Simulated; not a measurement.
# SnTiPt, a composed functional: a self-consistent calculation at fixed positions

Program: an electronic-structure code (development build), plane waves with its own PAW datasets. The cell is strained, with displaced atoms. It was generated, and needn't be a real material.

## Input

Lengths are in Å, energies in eV and positions fractional. Keys for the starting density, mixing and convergence are left out.

```yaml
crystal:
  lattice:
    - [-0.007348, 3.147827, 3.184566]
    - [3.170217, -0.019992, 3.19721]
    - [3.14405, 3.134303, 0.006175]
  atoms:
    - { symbol: Sn, position: [0.515545, 0.461824, 0.521673], spin: 0.0 }
    - { symbol: Ti, position: [0.051341, 0.010695, 0.973425], spin: 1.0 }
    - { symbol: Pt, position: [0.232057, 0.269007, 0.208548], spin: 0.0 }
kpoints:
  mp_grid: { grid: [3, 3, 3], shift: [0, 0, 0] }
magnetization:
  spin_polarized: true
scf:
  occupations: { method: fermi_dirac }
hamiltonian:
  pseudopotentials: { kind: paw }
  xc:
    exchange: hjs_pbesol
    correlation: pbesol
    exx: { coeff: 0.231, omega: 0.23 }
basis:
  ecutwfc: 420
```

## Result

The hybrid ran on the mesh above. Its free energy and density were then corrected to a 5×5×5 mesh, by adding the change that a PBEsol run showed between the two meshes.

- Free energy: -20873.4193 eV per cell, -6957.8064 eV per atom (its zero depends on the PAW datasets)
- Valence electrons: 44
- k-points at the start of the run: 14
- Spin: collinear, with every site's spin moment under 0.01 μB

Electrons near each atom are the smooth valence density's integral over a sphere (radii in Å: Sn 1.40, Ti 1.40, Pt 1.40). The spheres may overlap, only waves up to 11 Å⁻¹ are summed, and the values aren't ionic charges.

| Atom | Electrons |
|---|---|
| Sn 1 | 12.43 |
| Ti 2 | 10.71 |
| Pt 3 | 17.26 |

Long-wave Fourier components of the smooth valence density, as the integral over the cell of the density times exp(-iG·r), in electrons:

| h k l | d, Å | Re | Im |
|---|---|---|---|
| 0 1 0 | 3.679 | -2.53 | -15.5 |
| 1 0 0 | 3.660 | -0.13 | -14.4 |
| 1 1 1 | 3.648 | -4.68 | 10.4 |
| 0 0 1 | 3.639 | 2.04 | -9.60 |
| 1 1 0 | 3.188 | 3.92 | -1.59 |
| 0 1 1 | 3.161 | 4.61 | 0.01 |
| 1 0 1 | 3.151 | 5.04 | -7.27 |
| 1 2 1 | 2.251 | 18.6 | 0.95 |
| 1 -1 0 | 2.243 | 18.4 | -1.65 |
| 0 1 -1 | 2.243 | 17.9 | -1.88 |
| 2 1 1 | 2.239 | 17.7 | -0.66 |
| 1 0 -1 | 2.238 | 18.3 | -3.48 |
| 1 1 2 | 2.220 | 17.7 | 2.62 |
| 1 2 0 | 1.925 | 0.15 | 1.88 |

This state isn't known to be the ground state.
